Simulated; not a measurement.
# Eu2In2O8, PBE: a self-consistent calculation at fixed positions

Program: an electronic-structure code (development build), plane waves with its own PAW datasets. The cell is a known structure type with other elements put in, then strained and with its atoms displaced. It was generated, and needn't be a real material.

## Input

Lengths are in Å, energies in eV and positions fractional. Keys for the starting density, mixing and convergence are left out.

```yaml
crystal:
  lattice:
    - [-3.773634, 3.88858, 3.35991]
    - [3.836248, -3.86634, 3.405968]
    - [3.833746, 3.926452, -3.33454]
  atoms:
    - { symbol: Eu, position: [0.999576, 0.994312, 0.996144] }
    - { symbol: Eu, position: [0.757858, 0.233887, 0.473544] }
    - { symbol: In, position: [0.515961, 0.53032, 0.980107] }
    - { symbol: In, position: [0.229936, 0.758076, 0.499011] }
    - { symbol: O, position: [0.506358, 0.327488, 0.155438] }
    - { symbol: O, position: [0.07343, 0.411678, 0.326143] }
    - { symbol: O, position: [0.164563, 0.361259, 0.836935] }
    - { symbol: O, position: [0.046814, 0.69505, 0.643973] }
    - { symbol: O, position: [0.24472, 0.918363, 0.342977] }
    - { symbol: O, position: [0.65728, 0.486445, 0.822195] }
    - { symbol: O, position: [0.590643, 0.915119, 0.661739] }
    - { symbol: O, position: [0.681465, 0.865783, 0.21509] }
kpoints:
  mp_grid: { grid: [4, 4, 3], shift: [0.5, 0.5, 0.0] }
magnetization:
  spin_polarized: false
scf:
  occupations: { method: fermi_dirac }
  lower_state_search: "off"
hamiltonian:
  pseudopotentials: { kind: paw }
  xc: pbe
basis:
  ecutwfc: 420
```

## Result

- Free energy: -33240.0253 eV per cell, -2770.0021 eV per atom (its zero depends on the PAW datasets)
- Energy extrapolated to zero smearing: -33239.2082 eV per cell
- Valence electrons: 108
- k-points at the start of the run: 24
- Spin: not polarised

Electrons near each atom are the smooth valence density's integral over a sphere (radii in Å: Eu 1.40, In 1.40, O 0.95). The spheres may overlap, only waves up to 11 Å⁻¹ are summed, and the values aren't ionic charges.

| Atom | Electrons |
|---|---|
| Eu 1 | 14.42 |
| Eu 2 | 14.55 |
| In 3 | 13.92 |
| In 4 | 14.29 |
| O 5 | 5.54 |
| O 6 | 5.66 |
| O 7 | 5.62 |
| O 8 | 5.82 |
| O 9 | 5.84 |
| O 10 | 5.93 |
| O 11 | 5.58 |
| O 12 | 5.69 |

Long-wave Fourier components of the smooth valence density, as its integral over the cell times exp(-iG·r), in electrons:

| h k l | d, Å | Re | Im |
|---|---|---|---|
| 0 0 1 | 5.516 | -2.29 | -1.47 |
| 1 -1 0 | 5.431 | -1.99 | 1.46 |
| 1 0 0 | 5.131 | 2.68 | 2.70 |
| 0 1 0 | 5.120 | -0.01 | 1.77 |
| 0 1 -1 | 5.099 | -0.22 | 3.95 |
| 1 0 -1 | 5.027 | -4.34 | 1.41 |
| 1 -1 1 | 3.907 | 50.0 | 3.01 |
| 1 -1 -1 | 3.834 | 48.9 | -3.21 |
| 1 1 -1 | 3.382 | 2.34 | -0.69 |
| 1 0 1 | 3.129 | -5.86 | 3.40 |
| 0 1 1 | 3.107 | -8.74 | -10.4 |
| 0 1 -2 | 3.093 | -4.75 | 7.03 |
| 1 -2 1 | 3.084 | -2.67 | -9.43 |
| 2 -1 0 | 3.077 | -10.6 | 5.84 |

This state isn't known to be the ground state.
